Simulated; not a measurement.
# CLiS4Hg, PBE: a self-consistent calculation at fixed positions

Program: an electronic-structure code (development build), plane waves with its own PAW datasets. The cell is a known structure type with other elements put in, then strained and with its atoms displaced. It was generated, and needn't be a real material.

## Input

Lengths are in Å, energies in eV and positions fractional. Keys for the starting density, mixing and convergence are left out.

```yaml
crystal:
  lattice:
    - [-0.029602, 5.741563, 0.076757]
    - [5.850714, -0.029602, -0.140387]
    - [3.019602, 2.796359, -4.681096]
  atoms:
    - { symbol: C, position: [0.781135, 0.277732, 0.471187] }
    - { symbol: Li, position: [0.502733, 0.490632, 0.010447] }
    - { symbol: S, position: [0.413047, 0.925609, 0.73138] }
    - { symbol: S, position: [0.081771, 0.153597, 0.25844] }
    - { symbol: S, position: [0.868511, 0.344788, 0.743514] }
    - { symbol: S, position: [0.625013, 0.577795, 0.270634] }
    - { symbol: Hg, position: [0.972664, 0.997118, 0.017097] }
kpoints:
  mp_grid: { grid: [4, 4, 4], shift: [0.5, 0.0, 0.0] }
magnetization:
  spin_polarized: false
scf:
  occupations: { method: fermi_dirac }
  lower_state_search: "off"
hamiltonian:
  pseudopotentials: { kind: paw }
  xc: pbe
basis:
  ecutwfc: 420
```

## Result

- Free energy: -17874.3458 eV per cell, -2553.4780 eV per atom (its zero depends on the PAW datasets)
- Energy extrapolated to zero smearing: -17874.2720 eV per cell
- Valence electrons: 51
- k-points at the start of the run: 32
- Spin: not polarised

Electrons near each atom are the smooth valence density's integral over a sphere (radii in Å: C 1.06, Li 1.40, S 1.32, Hg 1.40). The spheres may overlap, only waves up to 11 Å⁻¹ are summed, and the values aren't ionic charges.

| Atom | Electrons |
|---|---|
| C 1 | 3.31 |
| Li 2 | 2.93 |
| S 3 | 5.11 |
| S 4 | 5.25 |
| S 5 | 5.34 |
| S 6 | 5.25 |
| Hg 7 | 18.91 |

Long-wave Fourier components of the smooth valence density, as its integral over the cell times exp(-iG·r), in electrons:

| h k l | d, Å | Re | Im |
|---|---|---|---|
| 0 1 1 | 5.056 | 14.2 | 4.32 |
| 1 0 0 | 4.940 | 14.4 | 7.74 |
| 0 1 0 | 4.845 | 13.5 | -5.99 |
| 1 0 1 | 4.827 | 14.4 | -3.41 |
| 0 0 1 | 4.644 | 13.8 | -2.33 |
| 1 -1 0 | 4.115 | 13.9 | 3.06 |
| 1 1 1 | 4.077 | 14.1 | 0.35 |
| 1 -1 -1 | 3.162 | 16.4 | 13.7 |
| 1 1 2 | 3.086 | 16.8 | 9.99 |
| 1 1 0 | 3.042 | 16.4 | -8.24 |
| 1 -1 1 | 3.004 | 16.5 | -9.16 |
| 0 2 1 | 2.923 | 7.21 | -1.04 |
| 2 0 1 | 2.870 | 6.40 | 1.98 |
| 0 1 2 | 2.791 | 9.96 | -2.88 |

This state isn't known to be the ground state.
